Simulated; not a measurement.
# Tl2Ga2Se4, r2SCAN0: a self-consistent calculation at fixed positions

Program: an electronic-structure code (development build), plane waves with its own PAW datasets. The cell is strained, with displaced atoms. It was generated, and needn't be a real material.

## Input

Lengths are in Å, energies in eV and positions fractional. Keys for the starting density, mixing and convergence are left out.

```yaml
crystal:
  lattice:
    - [0.252821, -0.099443, 6.38356]
    - [4.18368, -4.078831, 3.412817]
    - [3.82771, 3.975681, -3.09554]
  atoms:
    - { symbol: Tl, position: [0.231969, 0.999758, 0.977363] }
    - { symbol: Tl, position: [0.754354, 0.980757, 0.990762] }
    - { symbol: Ga, position: [0.781837, 0.517057, 0.531215] }
    - { symbol: Ga, position: [0.232848, 0.50733, 0.518988] }
    - { symbol: Se, position: [0.647174, 0.544169, 0.83765] }
    - { symbol: Se, position: [0.162637, 0.196342, 0.526665] }
    - { symbol: Se, position: [0.298647, 0.54093, 0.159075] }
    - { symbol: Se, position: [0.852272, 0.763515, 0.528399] }
kpoints:
  mp_grid: { grid: [2, 2, 2], shift: [0, 0, 0] }
magnetization:
  spin_polarized: false
scf:
  occupations: { method: fermi_dirac, width: 0.0767 }
hamiltonian:
  pseudopotentials: { kind: paw }
  xc: r2scan0
basis:
  ecutwfc: 500
```

## Result

The hybrid ran on the mesh above. Its free energy and density were then corrected to a 4×3×3 mesh, by adding the change that an r2SCAN run showed between the two meshes.

- Free energy: -52402.1496 eV per cell, -6550.2687 eV per atom (its zero depends on the PAW datasets)
- Valence electrons: 116
- k-points at the start of the run: 8
- Spin: not polarised

Electrons near each atom are the smooth valence density's integral over a sphere (radii in Å: Tl 1.40, Ga 1.40, Se 1.40). The spheres may overlap, only waves up to 11 Å⁻¹ are summed, and the values aren't ionic charges.

| Atom | Electrons |
|---|---|
| Tl 1 | 11.19 |
| Tl 2 | 11.21 |
| Ga 3 | 12.81 |
| Ga 4 | 12.30 |
| Se 5 | 15.09 |
| Se 6 | 15.23 |
| Se 7 | 14.98 |
| Se 8 | 15.77 |

Long-wave Fourier components of the smooth valence density, as its integral over the cell times exp(-iG·r), in electrons:

| h k l | d, Å | Re | Im |
|---|---|---|---|
| 0 1 0 | 5.705 | -23.3 | 11.2 |
| 0 0 1 | 5.570 | -14.3 | 10.6 |
| 1 1 0 | 5.181 | -10.6 | -2.21 |
| 1 1 -1 | 5.043 | 6.95 | 6.55 |
| 1 0 0 | 4.899 | 7.72 | -3.00 |
| 1 0 -1 | 4.799 | -3.27 | 0.00 |
| 0 1 1 | 3.995 | 18.6 | 1.73 |
| 0 1 -1 | 3.975 | 20.2 | 3.01 |
| 1 2 0 | 3.257 | -25.3 | -1.27 |
| 1 2 -1 | 3.216 | 24.5 | 2.82 |
| 2 1 -1 | 3.183 | 12.3 | 5.53 |
| 1 1 1 | 3.168 | 42.7 | -4.45 |
| 1 0 1 | 3.095 | -36.1 | -0.35 |
| 1 1 -2 | 3.074 | -39.2 | -4.04 |

This state isn't known to be the ground state.
